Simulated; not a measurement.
# IrO6Sr2Ca, a composed functional: a self-consistent calculation at fixed positions

Program: an electronic-structure code (development build), plane waves with its own PAW datasets. The cell is a known structure type with other elements put in, at an estimated volume. It was generated, and needn't be a real material.

## Input

Lengths are in Å, energies in eV and positions fractional. Keys for the starting density, mixing and convergence are left out.

```yaml
crystal:
  lattice:
    - [5.8084704, 0.0, 0.0]
    - [2.86198991, 5.05443938, 0.0]
    - [2.86198991, 1.66839469, 4.77113977]
  atoms:
    - { symbol: Ir, position: [0.5, 0.5, 0.5] }
    - { symbol: O, position: [0.7222, 0.7222, 0.2747] }
    - { symbol: O, position: [0.2747, 0.7222, 0.7222] }
    - { symbol: O, position: [0.7222, 0.2747, 0.7222] }
    - { symbol: O, position: [0.2778, 0.2778, 0.7253] }
    - { symbol: O, position: [0.2778, 0.7253, 0.2778] }
    - { symbol: O, position: [0.7253, 0.2778, 0.2778] }
    - { symbol: Sr, position: [0.2505, 0.2505, 0.2505] }
    - { symbol: Sr, position: [0.7495, 0.7495, 0.7495] }
    - { symbol: Ca, position: [0.0, 0.0, 0.0] }
kpoints:
  mp_grid: { grid: [4, 4, 4], shift: [0.0, 0.0, 0.0] }
magnetization:
  spin_polarized: false
scf:
  occupations: { method: fermi_dirac }
  lower_state_search: "off"
hamiltonian:
  pseudopotentials: { kind: paw }
  xc: { exchange: { rpbe: 0.86, rpw86: 0.14 }, correlation: vwn5 }
basis:
  ecutwfc: 420
```

## Result

- Free energy: -24561.7380 eV per cell, -2456.1738 eV per atom (its zero depends on the PAW datasets)
- Energy extrapolated to zero smearing: -24561.6236 eV per cell
- Valence electrons: 83
- k-points at the start of the run: 13
- Spin: not polarised

Electrons near each atom are the smooth valence density's integral over a sphere (radii in Å: Ir 1.40, O 0.95, Sr 1.40, Ca 1.40). The spheres may overlap, only waves up to 11 Å⁻¹ are summed, and the values aren't ionic charges.

| Atom | Electrons |
|---|---|
| Ir 1 | 17.95 |
| O 2 | 5.82 |
| O 3 | 5.82 |
| O 4 | 5.82 |
| O 5 | 5.82 |
| O 6 | 5.82 |
| O 7 | 5.82 |
| Sr 8 | 7.96 |
| Sr 9 | 7.96 |
| Ca 10 | 8.76 |

Long-wave Fourier components of the smooth valence density, as the integral over the cell of the density times exp(-iG·r), in electrons:

| h k l | d, Å | Re | Im |
|---|---|---|---|
| 1 0 0 | 4.771 | -11.1 | 0.00 |
| 0 0 1 | 4.771 | -11.1 | 0.00 |
| 0 1 0 | 4.771 | -11.1 | 0.00 |
| 1 1 1 | 4.725 | -11.7 | 0.00 |
| 0 1 1 | 4.122 | 18.0 | 0.00 |
| 1 0 1 | 4.122 | 18.0 | 0.00 |
| 1 1 0 | 4.122 | 18.0 | 0.00 |
| 1 0 -1 | 2.925 | 15.9 | 0.00 |
| 1 -1 0 | 2.925 | 15.9 | 0.00 |
| 0 1 -1 | 2.925 | 15.9 | 0.00 |
| 1 1 2 | 2.904 | 16.0 | 0.00 |
| 2 1 1 | 2.904 | 16.0 | 0.00 |
| 1 2 1 | 2.904 | 16.0 | 0.00 |
| 1 1 -1 | 2.494 | -1.79 | 0.00 |

This state isn't known to be the ground state.
